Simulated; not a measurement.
# InSiTe3, PBE: a self-consistent calculation at fixed positions

Program: an electronic-structure code (development build), plane waves with its own PAW datasets. The cell matches entry 1540884 of the Crystallography Open Database, at 1.013 times its volume per atom.

## Input

Lengths are in Å, energies in eV and positions fractional. Keys for the starting density, mixing and convergence are left out.

```yaml
crystal:
  lattice:
    - [3.535282, 6.123287, 0.0]
    - [-3.535282, 6.123287, 0.0]
    - [0.0, 0.0, 7.129811]
  atoms:
    - { symbol: In, position: [0.3333, 0.3334, 0.4999] }
    - { symbol: Si, position: [0.0, 0.0, 0.3382] }
    - { symbol: Te, position: [0.0, 0.6601, 0.23403] }
    - { symbol: Te, position: [0.3399, 0.0, 0.23403] }
    - { symbol: Te, position: [0.6601, 0.3399, 0.23403] }
kpoints:
  mp_grid: { grid: [3, 3, 3], shift: [0.0, 0.0, 0.5] }
magnetization:
  spin_polarized: false
scf:
  occupations: { method: fermi_dirac }
  lower_state_search: "off"
hamiltonian:
  pseudopotentials: { kind: paw }
  xc: pbe
basis:
  ecutwfc: 420
```

## Result

- Free energy: -27172.2067 eV per cell, -5434.4413 eV per atom (its zero depends on the PAW datasets)
- Energy extrapolated to zero smearing: -27172.1202 eV per cell
- Valence electrons: 65
- k-points at the start of the run: 14
- Spin: not polarised

Electrons near each atom are the smooth valence density's integral over a sphere (radii in Å: In 1.40, Si 1.40, Te 1.40). The spheres may overlap, only waves up to 11 Å⁻¹ are summed, and the values aren't ionic charges.

| Atom | Electrons |
|---|---|
| In 1 | 11.32 |
| Si 2 | 3.20 |
| Te 3 | 14.04 |
| Te 4 | 14.04 |
| Te 5 | 14.04 |

Long-wave Fourier components of the smooth valence density, as the integral over the cell of the density times exp(-iG·r), in electrons:

| h k l | d, Å | Re | Im |
|---|---|---|---|
| 0 0 1 | 7.130 | -8.83 | -45.5 |
| 1 0 0 | 6.123 | -3.68 | -9.56 |
| 0 1 0 | 6.123 | -3.68 | -9.56 |
| 1 1 0 | 6.123 | -3.68 | 9.56 |
| 0 1 1 | 4.645 | 3.82 | 7.55 |
| 0 1 -1 | 4.645 | 3.82 | 9.67 |
| 1 0 1 | 4.645 | 3.82 | 7.55 |
| 1 0 -1 | 4.645 | 3.81 | 9.68 |
| 1 1 1 | 4.645 | 3.81 | -9.68 |
| 1 1 -1 | 4.645 | 3.82 | -7.55 |
| 0 0 2 | 3.565 | -23.7 | -4.87 |
| 1 -1 0 | 3.535 | -5.88 | -27.7 |
| 2 1 0 | 3.535 | -5.88 | 27.7 |
| 1 2 0 | 3.535 | -5.88 | -27.7 |

This state isn't known to be the ground state.
